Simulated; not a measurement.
# Ni2P2Tm, a composed functional: a self-consistent calculation at fixed positions

Program: an electronic-structure code (development build), plane waves with its own PAW datasets. The cell matches entry 1538584 of the Crystallography Open Database, at 0.995 times its volume per atom.

## Input

Lengths are in Å, energies in eV and positions fractional. Keys for the starting density, mixing and convergence are left out.

```yaml
crystal:
  lattice:
    - [0.0, 3.815983, 0.0]
    - [3.815983, 0.0, 0.0]
    - [1.907991, 1.907991, -4.646456]
  atoms:
    - { symbol: Ni, position: [0.75, 0.25, 0.5] }
    - { symbol: Ni, position: [0.25, 0.75, 0.5] }
    - { symbol: P, position: [0.375, 0.375, 0.25] }
    - { symbol: P, position: [0.625, 0.625, 0.75] }
    - { symbol: Tm, position: [0.0, 0.0, 0.0] }
kpoints:
  mp_grid: { grid: [5, 5, 4], shift: [0.0, 0.0, 0.0] }
magnetization:
  spin_polarized: false
scf:
  occupations: { method: gaussian, width: 0.1196 }
  lower_state_search: standard
hamiltonian:
  pseudopotentials: { kind: paw }
  xc: { exchange: r2scan, correlation: pbesol }
basis:
  ecutwfc: 500
```

## Result

- Free energy: -26161.1230 eV per cell, -5232.2246 eV per atom (its zero depends on the PAW datasets)
- Energy extrapolated to zero smearing: -26161.0796 eV per cell
- Valence electrons: 69
- k-points at the start of the run: 33
- Spin: not polarised

Electrons near each atom are the smooth valence density's integral over a sphere (radii in Å: Ni 1.38, P 1.39, Tm 1.40). The spheres may overlap, only waves up to 11 Å⁻¹ are summed, and the values aren't ionic charges.

| Atom | Electrons |
|---|---|
| Ni 1 | 18.41 |
| Ni 2 | 18.41 |
| P 3 | 5.18 |
| P 4 | 5.18 |
| Tm 5 | 21.06 |

Long-wave Fourier components of the smooth valence density, as its integral over the cell times exp(-iG·r), in electrons:

| h k l | d, Å | Re | Im |
|---|---|---|---|
| 0 0 1 | 4.646 | -12.6 | 0.00 |
| 0 1 0 | 3.530 | 13.8 | 0.00 |
| 0 1 1 | 3.530 | 13.8 | 0.00 |
| 1 0 0 | 3.530 | 13.8 | 0.00 |
| 1 0 1 | 3.530 | 13.8 | 0.00 |
| 1 1 1 | 2.698 | -8.42 | 0.00 |
| 1 -1 0 | 2.698 | -8.42 | 0.00 |
| 0 1 -1 | 2.405 | 15.0 | 0.00 |
| 1 0 -1 | 2.405 | 15.0 | 0.00 |
| 0 1 2 | 2.405 | 15.0 | 0.00 |
| 1 0 2 | 2.405 | 15.0 | 0.00 |
| 1 1 0 | 2.333 | 37.0 | 0.00 |
| 1 1 2 | 2.333 | 37.0 | 0.00 |
| 1 -1 1 | 2.333 | 37.0 | 0.00 |

This state isn't known to be the ground state.
